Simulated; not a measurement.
# Sb3RhSrSn2O4, r2SCAN: a self-consistent calculation at fixed positions

Program: an electronic-structure code (development build), plane waves with its own PAW datasets. The cell is a stack of two films. It was generated, and needn't be a real material.

## Input

Lengths are in Å, energies in eV and positions fractional. Keys for the starting density, mixing and convergence are left out.

```yaml
crystal:
  lattice:
    - [4.678727, 0.026253, 0.040438]
    - [0.026253, 4.6845, -0.013247]
    - [0.081432, -0.026677, 9.371665]
  atoms:
    - { symbol: Sb, position: [0.989987, 0.368245, 0.392063] }
    - { symbol: Sb, position: [0.512947, 0.875024, 0.395699] }
    - { symbol: Sb, position: [0.502122, 0.37594, 0.178365] }
    - { symbol: Rh, position: [0.014186, 0.880838, 0.494908] }
    - { symbol: Sr, position: [0.017543, 0.878971, 0.098614] }
    - { symbol: Sn, position: [0.236272, 0.982243, 0.724822] }
    - { symbol: Sn, position: [0.739236, 0.473895, 0.886705] }
    - { symbol: O, position: [0.52311, 0.308371, 0.717529] }
    - { symbol: O, position: [0.43419, 0.776883, 0.881126] }
    - { symbol: O, position: [0.934525, 0.692417, 0.737453] }
    - { symbol: O, position: [0.038618, 0.17628, 0.883946] }
kpoints:
  mp_grid: { grid: [4, 4, 2], shift: [0.5, 0.0, 0.0] }
magnetization:
  spin_polarized: false
scf:
  occupations: { method: fermi_dirac, width: 0.0132 }
  lower_state_search: "off"
hamiltonian:
  pseudopotentials: { kind: paw }
  xc: r2scan
basis:
  ecutwfc: 500
```

## Result

- Free energy: -43817.8554 eV per cell, -3983.4414 eV per atom (its zero depends on the PAW datasets)
- Energy extrapolated to zero smearing: -43817.8546 eV per cell
- Valence electrons: 124
- k-points at the start of the run: 16
- Spin: not polarised

Electrons near each atom are the smooth valence density's integral over a sphere (radii in Å: Sb 1.40, Rh 1.40, Sr 1.40, Sn 1.40, O 0.95). The spheres may overlap, only waves up to 11 Å⁻¹ are summed, and the values aren't ionic charges.

| Atom | Electrons |
|---|---|
| Sb 1 | 13.18 |
| Sb 2 | 13.19 |
| Sb 3 | 13.19 |
| Rh 4 | 16.67 |
| Sr 5 | 8.06 |
| Sn 6 | 12.85 |
| Sn 7 | 12.79 |
| O 8 | 5.66 |
| O 9 | 5.73 |
| O 10 | 5.76 |
| O 11 | 5.81 |

Long-wave Fourier components of the smooth valence density, as its integral over the cell times exp(-iG·r), in electrons:

| h k l | d, Å | Re | Im |
|---|---|---|---|
| 0 0 1 | 9.370 | -9.91 | 5.30 |
| 0 0 2 | 4.685 | -3.68 | 23.0 |
| 0 1 0 | 4.684 | 6.68 | 5.45 |
| 1 0 0 | 4.678 | 9.00 | -0.71 |
| 1 0 1 | 4.215 | -9.12 | 11.8 |
| 0 1 -1 | 4.200 | -11.0 | -15.2 |
| 0 1 1 | 4.180 | -21.0 | -3.35 |
| 1 0 -1 | 4.157 | -16.0 | -0.06 |
| 1 0 2 | 3.340 | 8.87 | 10.1 |
| 1 1 0 | 3.329 | 11.9 | -15.5 |
| 0 1 -2 | 3.322 | 10.6 | 16.5 |
| 0 1 2 | 3.303 | 6.34 | 7.31 |
| 1 -1 0 | 3.292 | 5.39 | -24.5 |
| 1 0 -2 | 3.282 | 27.3 | 1.31 |

This state isn't known to be the ground state.
